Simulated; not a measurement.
# Na5ReO6, PBE: a self-consistent calculation at fixed positions

Program: an electronic-structure code (development build), plane waves with its own PAW datasets. The cell is strained, with displaced atoms. It was generated, and needn't be a real material.

## Input

Lengths are in Å, energies in eV and positions fractional. Keys for the starting density, mixing and convergence are left out.

```yaml
crystal:
  lattice:
    - [2.777011, 4.225532, 0.026832]
    - [2.897862, -4.304255, -0.000742]
    - [1.981885, -0.044357, -5.160161]
  atoms:
    - { symbol: Na, position: [0.651057, 0.326801, 0.993927] }
    - { symbol: Na, position: [0.350361, 0.662524, 0.019694] }
    - { symbol: Na, position: [0.80647, 0.157202, 0.519512] }
    - { symbol: Na, position: [0.158265, 0.829344, 0.471466] }
    - { symbol: Na, position: [0.524715, 0.522057, 0.485062] }
    - { symbol: Re, position: [0.995714, 0.990422, 0.992899] }
    - { symbol: O, position: [0.670213, 0.938115, 0.204172] }
    - { symbol: O, position: [0.090745, 0.340687, 0.803806] }
    - { symbol: O, position: [0.344515, 0.0677, 0.793153] }
    - { symbol: O, position: [0.936136, 0.630585, 0.221294] }
    - { symbol: O, position: [0.817845, 0.783803, 0.784727] }
    - { symbol: O, position: [0.192902, 0.207043, 0.199661] }
kpoints:
  mp_grid: { grid: [4, 4, 4], shift: [0.5, 0.5, 0.5] }
magnetization:
  spin_polarized: false
scf:
  occupations: { method: fermi_dirac }
  lower_state_search: "off"
hamiltonian:
  pseudopotentials: { kind: paw }
  xc: pbe
basis:
  ecutwfc: 420
```

## Result

- Free energy: -21706.8817 eV per cell, -1808.9068 eV per atom (its zero depends on the PAW datasets)
- Energy extrapolated to zero smearing: -21706.8817 eV per cell
- Valence electrons: 96
- k-points at the start of the run: 32
- Spin: not polarised

Electrons near each atom are the smooth valence density's integral over a sphere (radii in Å: Na 1.40, Re 1.40, O 0.95). The spheres may overlap, only waves up to 11 Å⁻¹ are summed, and the values aren't ionic charges.

| Atom | Electrons |
|---|---|
| Na 1 | 8.88 |
| Na 2 | 8.92 |
| Na 3 | 8.61 |
| Na 4 | 8.79 |
| Na 5 | 8.69 |
| Re 6 | 16.22 |
| O 7 | 5.95 |
| O 8 | 5.91 |
| O 9 | 5.92 |
| O 10 | 5.81 |
| O 11 | 5.83 |
| O 12 | 5.81 |

Long-wave Fourier components of the smooth valence density, as the integral over the cell of the density times exp(-iG·r), in electrons:

| h k l | d, Å | Re | Im |
|---|---|---|---|
| 0 0 1 | 5.169 | 12.9 | -1.49 |
| 0 1 0 | 4.554 | 9.56 | 1.07 |
| 1 0 0 | 4.457 | 9.26 | 1.53 |
| 1 -1 0 | 4.264 | 11.0 | -1.18 |
| 0 1 1 | 4.099 | 9.44 | -0.26 |
| 1 0 1 | 4.008 | 5.01 | -2.10 |
| 1 -1 -1 | 3.300 | 4.33 | -0.15 |
| 1 -1 1 | 3.279 | 5.86 | 2.64 |
| 0 1 -1 | 2.991 | -1.95 | -3.70 |
| 1 0 -1 | 2.971 | 1.44 | -2.57 |
| 1 1 1 | 2.796 | -1.60 | -0.75 |
| 1 1 0 | 2.653 | 16.8 | 1.47 |
| 0 1 2 | 2.620 | -3.83 | 0.01 |
| 1 0 2 | 2.591 | -3.41 | 3.29 |

This state isn't known to be the ground state.
